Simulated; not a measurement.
# Pt5Sr, r2SCAN: a self-consistent calculation at fixed positions

Program: an electronic-structure code (development build), plane waves with its own PAW datasets. The cell is strained, with displaced atoms. It was generated, and needn't be a real material.

## Input

Lengths are in Å, energies in eV and positions fractional. Keys for the starting density, mixing and convergence are left out.

```yaml
crystal:
  lattice:
    - [5.360922, 0.108192, -0.025875]
    - [-2.586764, 4.724877, 0.087826]
    - [-0.020923, 0.069922, 4.370702]
  atoms:
    - { symbol: Pt, position: [0.496565, 0.007439, 0.49102] }
    - { symbol: Pt, position: [0.490921, 0.487991, 0.509247] }
    - { symbol: Pt, position: [0.015809, 0.510529, 0.514433] }
    - { symbol: Pt, position: [0.326938, 0.666431, 0.017372] }
    - { symbol: Pt, position: [0.669871, 0.336311, 0.009176] }
    - { symbol: Sr, position: [0.010988, 0.002997, 0.989775] }
kpoints:
  mp_grid: { grid: [4, 4, 4], shift: [0.5, 0.5, 0.5] }
magnetization:
  spin_polarized: false
scf:
  occupations: { method: fermi_dirac, width: 0.0227 }
  lower_state_search: "off"
hamiltonian:
  pseudopotentials: { kind: paw }
  xc: r2scan
basis:
  ecutwfc: 500
```

## Result

- Free energy: -66242.4558 eV per cell, -11040.4093 eV per atom (its zero depends on the PAW datasets)
- Energy extrapolated to zero smearing: -66242.4523 eV per cell
- Valence electrons: 100
- k-points at the start of the run: 32
- Spin: not polarised

Electrons near each atom are the smooth valence density's integral over a sphere (radii in Å: Pt 1.40, Sr 1.40). The spheres may overlap, only waves up to 11 Å⁻¹ are summed, and the values aren't ionic charges.

| Atom | Electrons |
|---|---|
| Pt 1 | 17.11 |
| Pt 2 | 17.16 |
| Pt 3 | 17.12 |
| Pt 4 | 17.13 |
| Pt 5 | 17.11 |
| Sr 6 | 8.08 |

Long-wave Fourier components of the smooth valence density, as its integral over the cell times exp(-iG·r), in electrons:

| h k l | d, Å | Re | Im |
|---|---|---|---|
| 0 1 0 | 4.774 | -22.4 | -0.82 |
| 1 0 0 | 4.754 | -21.5 | -3.21 |
| 1 -1 0 | 4.595 | -22.4 | -1.40 |
| 0 0 1 | 4.369 | -7.31 | -0.62 |
| 0 1 1 | 3.276 | 5.27 | -0.45 |
| 1 0 1 | 3.227 | 5.25 | 3.91 |
| 1 0 -1 | 3.206 | 5.99 | -0.62 |
| 1 -1 -1 | 3.205 | 4.07 | -1.51 |
| 0 1 -1 | 3.173 | 4.12 | 1.66 |
| 1 -1 1 | 3.128 | 4.80 | 1.67 |
| 1 1 0 | 2.786 | 14.1 | 2.92 |
| 1 -2 0 | 2.689 | 13.6 | 0.51 |
| 2 -1 0 | 2.679 | 13.4 | 1.88 |
| 0 2 0 | 2.387 | 20.1 | -0.63 |

This state isn't known to be the ground state.
